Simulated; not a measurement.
# O6B2Gd2, a composed functional: a self-consistent calculation at fixed positions

Program: an electronic-structure code (development build), plane waves with its own PAW datasets. The cell is strained, with displaced atoms. It was generated, and needn't be a real material.

## Input

Lengths are in Å, energies in eV and positions fractional. Keys for the starting density, mixing and convergence are left out.

```yaml
crystal:
  lattice:
    - [2.086179, 3.644623, 0.060746]
    - [-2.129379, 3.669565, -0.020425]
    - [0.169468, 0.048602, 8.727698]
  atoms:
    - { symbol: O, position: [0.157603, 0.143286, 0.252265] }
    - { symbol: O, position: [0.853031, 0.299673, 0.750802] }
    - { symbol: O, position: [0.714878, 0.149942, 0.245736] }
    - { symbol: O, position: [0.854001, 0.845423, 0.752519] }
    - { symbol: O, position: [0.162492, 0.693804, 0.248938] }
    - { symbol: O, position: [0.295283, 0.856519, 0.750535] }
    - { symbol: B, position: [0.34613, 0.327212, 0.249815] }
    - { symbol: B, position: [0.676346, 0.656419, 0.751198] }
    - { symbol: Gd, position: [0.988583, 0.009881, 0.00372] }
    - { symbol: Gd, position: [0.00723, 0.00214, 0.504827] }
kpoints:
  mp_grid: { grid: [5, 5, 2], shift: [0.5, 0.5, 0.5] }
magnetization:
  spin_polarized: false
scf:
  occupations: { method: fermi_dirac }
  lower_state_search: "off"
hamiltonian:
  pseudopotentials: { kind: paw }
  xc: { exchange: rpw86, correlation: none }
basis:
  ecutwfc: 420
```

## Result

- Free energy: -22277.3869 eV per cell, -2227.7387 eV per atom (its zero depends on the PAW datasets)
- Energy extrapolated to zero smearing: -22277.1045 eV per cell
- Valence electrons: 78
- k-points at the start of the run: 25
- Spin: not polarised

Electrons near each atom are the smooth valence density's integral over a sphere (radii in Å: O 0.95, B 1.15, Gd 1.40). The spheres may overlap, only waves up to 11 Å⁻¹ are summed, and the values aren't ionic charges.

| Atom | Electrons |
|---|---|
| O 1 | 5.87 |
| O 2 | 5.94 |
| O 3 | 5.91 |
| O 4 | 5.89 |
| O 5 | 5.88 |
| O 6 | 5.84 |
| B 7 | 5.77 |
| B 8 | 5.83 |
| Gd 9 | 15.83 |
| Gd 10 | 15.81 |

Long-wave Fourier components of the smooth valence density, as the integral over the cell of the density times exp(-iG·r), in electrons:

| h k l | d, Å | Re | Im |
|---|---|---|---|
| 0 0 1 | 8.722 | 0.28 | 0.12 |
| 0 0 2 | 4.361 | -9.26 | -1.36 |
| 0 1 0 | 3.670 | 31.4 | -1.00 |
| 1 1 0 | 3.657 | 31.8 | -1.04 |
| 1 0 0 | 3.631 | 31.5 | 0.06 |
| 0 1 -1 | 3.417 | 8.87 | -0.55 |
| 1 0 1 | 3.400 | -9.02 | 2.24 |
| 1 1 1 | 3.386 | 8.84 | 0.46 |
| 1 1 -1 | 3.359 | -8.50 | 1.58 |
| 0 1 1 | 3.349 | -8.65 | -0.51 |
| 1 0 -1 | 3.307 | 8.82 | 0.94 |
| 0 0 3 | 2.908 | -0.60 | 0.19 |
| 0 1 -2 | 2.848 | 14.2 | 0.33 |
| 1 0 2 | 2.846 | 13.9 | -0.39 |

This state isn't known to be the ground state. Spin polarisation was switched off, and a magnetic state may lie much lower.
